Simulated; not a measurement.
# Ca2In4, PBE: a self-consistent calculation at fixed positions

Program: an electronic-structure code (development build), plane waves with its own PAW datasets. The cell is a known structure type with other elements put in, then strained and with its atoms displaced. It was generated, and needn't be a real material.

## Input

Lengths are in Å, energies in eV and positions fractional. Keys for the starting density, mixing and convergence are left out.

```yaml
crystal:
  lattice:
    - [-2.626816, 4.283932, 4.298231]
    - [5.256967, 0.000948, 0.001093]
    - [2.628362, 4.286709, -4.300054]
  atoms:
    - { symbol: Ca, position: [0.317365, 0.061333, 0.206337] }
    - { symbol: Ca, position: [0.689491, 0.94103, 0.796839] }
    - { symbol: In, position: [0.265434, 0.328807, 0.604487] }
    - { symbol: In, position: [0.893711, 0.309421, 0.231336] }
    - { symbol: In, position: [0.732745, 0.663715, 0.418764] }
    - { symbol: In, position: [0.088626, 0.686517, 0.755802] }
kpoints:
  mp_grid: { grid: [3, 4, 3], shift: [0.0, 0.5, 0.5] }
magnetization:
  spin_polarized: false
scf:
  occupations: { method: fermi_dirac }
  lower_state_search: "off"
hamiltonian:
  pseudopotentials: { kind: paw }
  xc: pbe
basis:
  ecutwfc: 420
```

## Result

- Free energy: -26026.9997 eV per cell, -4337.8333 eV per atom (its zero depends on the PAW datasets)
- Energy extrapolated to zero smearing: -26026.9533 eV per cell
- Valence electrons: 72
- k-points at the start of the run: 18
- Spin: not polarised

Electrons near each atom are the smooth valence density's integral over a sphere (radii in Å: Ca 1.40, In 1.40). The spheres may overlap, only waves up to 11 Å⁻¹ are summed, and the values aren't ionic charges.

| Atom | Electrons |
|---|---|
| Ca 1 | 8.29 |
| Ca 2 | 8.30 |
| In 3 | 11.43 |
| In 4 | 11.41 |
| In 5 | 11.44 |
| In 6 | 11.44 |

Long-wave Fourier components of the smooth valence density, as its integral over the cell times exp(-iG·r), in electrons:

| h k l | d, Å | Re | Im |
|---|---|---|---|
| 0 0 1 | 6.072 | -12.3 | 1.38 |
| 1 0 0 | 6.069 | 9.51 | 1.15 |
| 0 1 0 | 4.486 | -3.95 | -0.44 |
| 1 -1 -1 | 4.484 | -8.99 | -0.69 |
| 0 1 1 | 4.482 | -2.56 | -1.86 |
| 1 -1 0 | 4.480 | 1.14 | -1.03 |
| 1 0 -1 | 4.300 | -7.91 | -0.98 |
| 1 0 1 | 4.285 | 10.6 | 0.80 |
| 0 1 -1 | 3.103 | 19.9 | -0.47 |
| 1 1 0 | 3.103 | -17.2 | 0.12 |
| 1 -1 -2 | 3.103 | 17.8 | -0.44 |
| 2 -1 -1 | 3.101 | -20.1 | -0.57 |
| 0 1 2 | 3.099 | -22.8 | 2.52 |
| 1 1 1 | 3.099 | -19.1 | -1.45 |

This state isn't known to be the ground state.
